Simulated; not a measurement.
# IrAs, r2SCAN: a self-consistent calculation at fixed positions

Program: an electronic-structure code (development build), plane waves with its own PAW datasets. The cell is a known structure type with other elements put in, then strained and with its atoms displaced. It was generated, and needn't be a real material.

## Input

Lengths are in Å, energies in eV and positions fractional. Keys for the starting density, mixing and convergence are left out.

```yaml
crystal:
  lattice:
    - [-0.030534, 2.700751, 2.684231]
    - [2.644832, -0.006619, 2.660317]
    - [2.660211, 2.692216, -0.021999]
  atoms:
    - { symbol: Ir, position: [0.020998, 0.040573, 0.003615] }
    - { symbol: As, position: [0.453396, 0.567737, 0.50572] }
kpoints:
  mp_grid: { grid: [6, 6, 6], shift: [0.0, 0.0, 0.5] }
magnetization:
  spin_polarized: false
scf:
  occupations: { method: gaussian, width: 0.0924 }
  lower_state_search: "off"
hamiltonian:
  pseudopotentials: { kind: paw }
  xc: r2scan
basis:
  ecutwfc: 500
```

## Result

- Free energy: -16812.5532 eV per cell, -8406.2766 eV per atom (its zero depends on the PAW datasets)
- Energy extrapolated to zero smearing: -16812.5514 eV per cell
- Valence electrons: 32
- k-points at the start of the run: 108
- Spin: not polarised

Electrons near each atom are the smooth valence density's integral over a sphere (radii in Å: Ir 1.40, As 1.40). The spheres may overlap, only waves up to 11 Å⁻¹ are summed, and the values aren't ionic charges.

| Atom | Electrons |
|---|---|
| Ir 1 | 15.84 |
| As 2 | 14.10 |

Long-wave Fourier components of the smooth valence density, as its integral over the cell times exp(-iG·r), in electrons:

| h k l | d, Å | Re | Im |
|---|---|---|---|
| 1 0 0 | 3.123 | 0.44 | -4.42 |
| 0 0 1 | 3.110 | 0.11 | 0.14 |
| 0 1 0 | 3.086 | 0.67 | 1.66 |
| 1 1 1 | 3.076 | -0.66 | -2.42 |
| 1 0 1 | 2.700 | 17.7 | 0.94 |
| 1 1 0 | 2.683 | 17.3 | -4.57 |
| 0 1 1 | 2.667 | 16.6 | -6.46 |
| 1 0 -1 | 1.908 | 11.6 | 1.60 |
| 2 1 1 | 1.904 | 11.2 | -1.87 |
| 1 -1 0 | 1.903 | 10.3 | 5.07 |
| 0 1 -1 | 1.902 | 11.4 | -3.77 |
| 1 1 2 | 1.892 | 11.3 | -3.54 |
| 1 2 1 | 1.876 | 9.51 | -6.86 |
| 2 0 1 | 1.631 | -1.34 | -3.96 |

This state isn't known to be the ground state.
